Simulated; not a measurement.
# Sn2P2O6H2, r2SCAN: a self-consistent calculation at fixed positions

Program: an electronic-structure code (development build), plane waves with its own PAW datasets. The cell is strained, with displaced atoms. It was generated, and needn't be a real material.

## Input

Lengths are in Å, energies in eV and positions fractional. Keys for the starting density, mixing and convergence are left out.

```yaml
crystal:
  lattice:
    - [4.776127, 0.002638, 4.108404]
    - [3.616755, -6.314349, -0.001643]
    - [2.463046, 0.000607, -4.110163]
  atoms:
    - { symbol: Sn, position: [0.764376, 0.273807, 0.838197] }
    - { symbol: Sn, position: [0.032154, 0.712815, 0.585261] }
    - { symbol: P, position: [0.35986, 0.272989, 0.256105] }
    - { symbol: P, position: [0.629752, 0.713799, 0.033741] }
    - { symbol: O, position: [0.573973, 0.148618, 0.16653] }
    - { symbol: O, position: [0.771807, 0.817444, 0.850453] }
    - { symbol: O, position: [0.130037, 0.439574, 0.951748] }
    - { symbol: O, position: [0.580569, 0.567011, 0.922732] }
    - { symbol: O, position: [0.399316, 0.384098, 0.49877] }
    - { symbol: O, position: [0.790332, 0.61602, 0.359418] }
    - { symbol: H, position: [0.284814, 0.125297, 0.40704] }
    - { symbol: H, position: [0.401841, 0.847729, 0.03072] }
kpoints:
  mp_grid: { grid: [3, 3, 4], shift: [0.5, 0.0, 0.0] }
magnetization:
  spin_polarized: false
scf:
  occupations: { method: fermi_dirac }
  lower_state_search: "off"
hamiltonian:
  pseudopotentials: { kind: paw }
  xc: r2scan
basis:
  ecutwfc: 500
```

## Result

- Free energy: -17041.6091 eV per cell, -1420.1341 eV per atom (its zero depends on the PAW datasets)
- Energy extrapolated to zero smearing: -17041.6091 eV per cell
- Valence electrons: 76
- k-points at the start of the run: 19
- Spin: not polarised

Electrons near each atom are the smooth valence density's integral over a sphere (radii in Å: Sn 1.40, P 1.39, O 0.95, H 0.66). The spheres may overlap, only waves up to 11 Å⁻¹ are summed, and the values aren't ionic charges.

| Atom | Electrons |
|---|---|
| Sn 1 | 11.93 |
| Sn 2 | 12.11 |
| P 3 | 7.81 |
| P 4 | 9.12 |
| O 5 | 5.89 |
| O 6 | 5.83 |
| O 7 | 5.82 |
| O 8 | 6.06 |
| O 9 | 5.80 |
| O 10 | 5.94 |
| H 11 | 0.77 |
| H 12 | 0.79 |

Long-wave Fourier components of the smooth valence density, as its integral over the cell times exp(-iG·r), in electrons:

| h k l | d, Å | Re | Im |
|---|---|---|---|
| 0 1 0 | 6.316 | -17.9 | 0.81 |
| 1 0 0 | 5.574 | -1.61 | 16.3 |
| 1 1 0 | 5.570 | -5.19 | 15.8 |
| 0 0 1 | 4.424 | 6.17 | 9.72 |
| 0 1 1 | 4.423 | -3.14 | -12.1 |
| 1 0 -1 | 4.110 | -1.41 | 1.24 |
| 1 -1 0 | 3.486 | 0.97 | -10.5 |
| 1 1 1 | 3.485 | 0.54 | -1.83 |
| 1 2 0 | 3.483 | 1.69 | -9.83 |
| 1 -1 -1 | 3.445 | 0.34 | 19.7 |
| 1 1 -1 | 3.444 | 1.99 | -21.3 |
| 0 2 0 | 3.158 | -16.0 | -2.89 |
| 0 1 -1 | 3.143 | 4.06 | -3.57 |
| 0 2 1 | 3.142 | -6.43 | -4.95 |

This state isn't known to be the ground state.
